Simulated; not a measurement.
# Pb2Rh2, PBE0: a self-consistent calculation at fixed positions

Program: an electronic-structure code (development build), plane waves with its own PAW datasets. The cell is a known structure type with other elements put in, at an estimated volume. It was generated, and needn't be a real material.

## Input

Lengths are in Å, energies in eV and positions fractional. Keys for the starting density, mixing and convergence are left out.

```yaml
crystal:
  lattice:
    - [4.022184, 0.0, 0.0]
    - [-2.011092, 3.483314, 0.0]
    - [0.0, 0.0, 5.606681]
  atoms:
    - { symbol: Pb, position: [0.3333, 0.6667, 0.25] }
    - { symbol: Pb, position: [0.6666, 0.3333, 0.75] }
    - { symbol: Rh, position: [0.0, 0.0, 0.0] }
    - { symbol: Rh, position: [0.0, 0.0, 0.5] }
kpoints:
  mp_grid: { grid: [3, 3, 2], shift: [0, 0, 0] }
magnetization:
  spin_polarized: false
scf:
  occupations: { method: cold, width: 0.0357 }
hamiltonian:
  pseudopotentials: { kind: paw }
  xc: pbe0
basis:
  ecutwfc: 420
```

## Result

The hybrid ran on the mesh above. Its free energy and density were then corrected to a 5×5×3 mesh, by adding the change that a PBE run showed between the two meshes.

- Free energy: -36623.2728 eV per cell, -9155.8182 eV per atom (its zero depends on the PAW datasets)
- Valence electrons: 62
- k-points at the start of the run: 8
- Spin: not polarised

Electrons near each atom are the smooth valence density's integral over a sphere (radii in Å: Pb 1.40, Rh 1.40). The spheres may overlap, only waves up to 11 Å⁻¹ are summed, and the values aren't ionic charges.

| Atom | Electrons |
|---|---|
| Pb 1 | 12.20 |
| Pb 2 | 12.20 |
| Rh 3 | 16.48 |
| Rh 4 | 16.48 |

Long-wave Fourier components of the smooth valence density, as the integral over the cell of the density times exp(-iG·r), in electrons:

| h k l | d, Å | Re | Im |
|---|---|---|---|
| 0 1 0 | 3.483 | 15.5 | 0.00 |
| 1 0 0 | 3.483 | 15.5 | 0.00 |
| 1 -1 0 | 3.483 | 15.5 | 0.00 |
| 0 1 1 | 2.959 | 12.7 | 0.00 |
| 0 1 -1 | 2.959 | -12.7 | 0.00 |
| 1 0 1 | 2.959 | -12.7 | 0.00 |
| 1 0 -1 | 2.959 | 12.7 | 0.00 |
| 1 -1 1 | 2.959 | 12.7 | 0.00 |
| 1 -1 -1 | 2.959 | -12.7 | 0.00 |
| 0 0 2 | 2.803 | 6.30 | 0.00 |
| 0 1 2 | 2.184 | 20.2 | 0.00 |
| 0 1 -2 | 2.184 | 20.2 | 0.00 |
| 1 0 2 | 2.184 | 20.2 | 0.00 |
| 1 0 -2 | 2.184 | 20.2 | 0.00 |

This state isn't known to be the ground state.
